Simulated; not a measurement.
# Na4Zn2B2O8, a composed functional: a self-consistent calculation at fixed positions

Program: an electronic-structure code (development build), plane waves with its own PAW datasets. The cell is a known structure type with other elements put in, at an estimated volume, with no exact symmetry. It was generated, and needn't be a real material.

## Input

Lengths are in Å, energies in eV and positions fractional. Keys for the starting density, mixing and convergence are left out.

```yaml
crystal:
  lattice:
    - [6.84002038, 0.15068591, -0.11394751]
    - [0.11677054, 5.22935521, -0.08797047]
    - [-0.09397002, -0.08493213, 5.25067262]
  atoms:
    - { symbol: Na, position: [0.743287, 0.697784, 0.996589] }
    - { symbol: Na, position: [0.246265, 0.309772, 0.502999] }
    - { symbol: Na, position: [0.506462, 0.16841, 0.000916] }
    - { symbol: Na, position: [0.002896, 0.825917, 0.498072] }
    - { symbol: Zn, position: [0.999717, 0.197269, 0.995367] }
    - { symbol: Zn, position: [0.505557, 0.804965, 0.499967] }
    - { symbol: B, position: [0.24692, 0.687602, 0.001727] }
    - { symbol: B, position: [0.743002, 0.316199, 0.501118] }
    - { symbol: O, position: [0.728276, 0.601004, 0.433249] }
    - { symbol: O, position: [0.230749, 0.392405, 0.936303] }
    - { symbol: O, position: [0.554386, 0.159643, 0.437135] }
    - { symbol: O, position: [0.054774, 0.850657, 0.931031] }
    - { symbol: O, position: [0.937323, 0.216343, 0.359128] }
    - { symbol: O, position: [0.434925, 0.781533, 0.858795] }
    - { symbol: O, position: [0.292872, 0.693041, 0.299182] }
    - { symbol: O, position: [0.785256, 0.311133, 0.80266] }
kpoints:
  mp_grid: { grid: [3, 4, 4], shift: [0.5, 0.5, 0.0] }
magnetization:
  spin_polarized: false
scf:
  occupations: { method: fermi_dirac }
  lower_state_search: "off"
hamiltonian:
  pseudopotentials: { kind: paw }
  xc: { exchange: r2scan, correlation: pbesol }
basis:
  ecutwfc: 500
```

## Result

- Free energy: -17503.4301 eV per cell, -1093.9644 eV per atom (its zero depends on the PAW datasets)
- Energy extrapolated to zero smearing: -17503.2382 eV per cell
- Valence electrons: 114
- k-points at the start of the run: 24
- Spin: not polarised

Electrons near each atom are the smooth valence density's integral over a sphere (radii in Å: Na 1.40, Zn 1.40, B 1.15, O 0.95). The spheres may overlap, only waves up to 11 Å⁻¹ are summed, and the values aren't ionic charges.

| Atom | Electrons |
|---|---|
| Na 1 | 8.46 |
| Na 2 | 8.46 |
| Na 3 | 8.50 |
| Na 4 | 8.47 |
| Zn 5 | 12.20 |
| Zn 6 | 12.16 |
| B 7 | 3.74 |
| B 8 | 3.81 |
| O 9 | 5.78 |
| O 10 | 5.73 |
| O 11 | 5.75 |
| O 12 | 5.78 |
| O 13 | 5.73 |
| O 14 | 5.73 |
| O 15 | 5.75 |
| O 16 | 5.76 |

Long-wave Fourier components of the smooth valence density, as its integral over the cell times exp(-iG·r), in electrons:

| h k l | d, Å | Re | Im |
|---|---|---|---|
| 1 0 0 | 6.832 | -0.54 | 0.53 |
| 0 0 1 | 5.246 | 0.07 | 0.55 |
| 0 1 0 | 5.223 | 2.91 | -0.11 |
| 1 1 0 | 4.240 | -0.42 | -9.86 |
| 1 0 -1 | 4.230 | 10.0 | -0.36 |
| 1 0 1 | 4.095 | 7.91 | -0.92 |
| 1 -1 0 | 4.065 | 0.90 | 9.93 |
| 0 1 -1 | 3.762 | -0.06 | -8.66 |
| 0 1 1 | 3.644 | 1.28 | -8.42 |
| 2 0 0 | 3.416 | 11.6 | 0.50 |
| 1 1 -1 | 3.375 | 0.36 | 0.23 |
| 1 1 1 | 3.225 | 3.55 | -1.24 |
| 1 -1 1 | 3.221 | 2.95 | 0.08 |
| 1 -1 -1 | 3.206 | -0.05 | 0.58 |

This state isn't known to be the ground state.
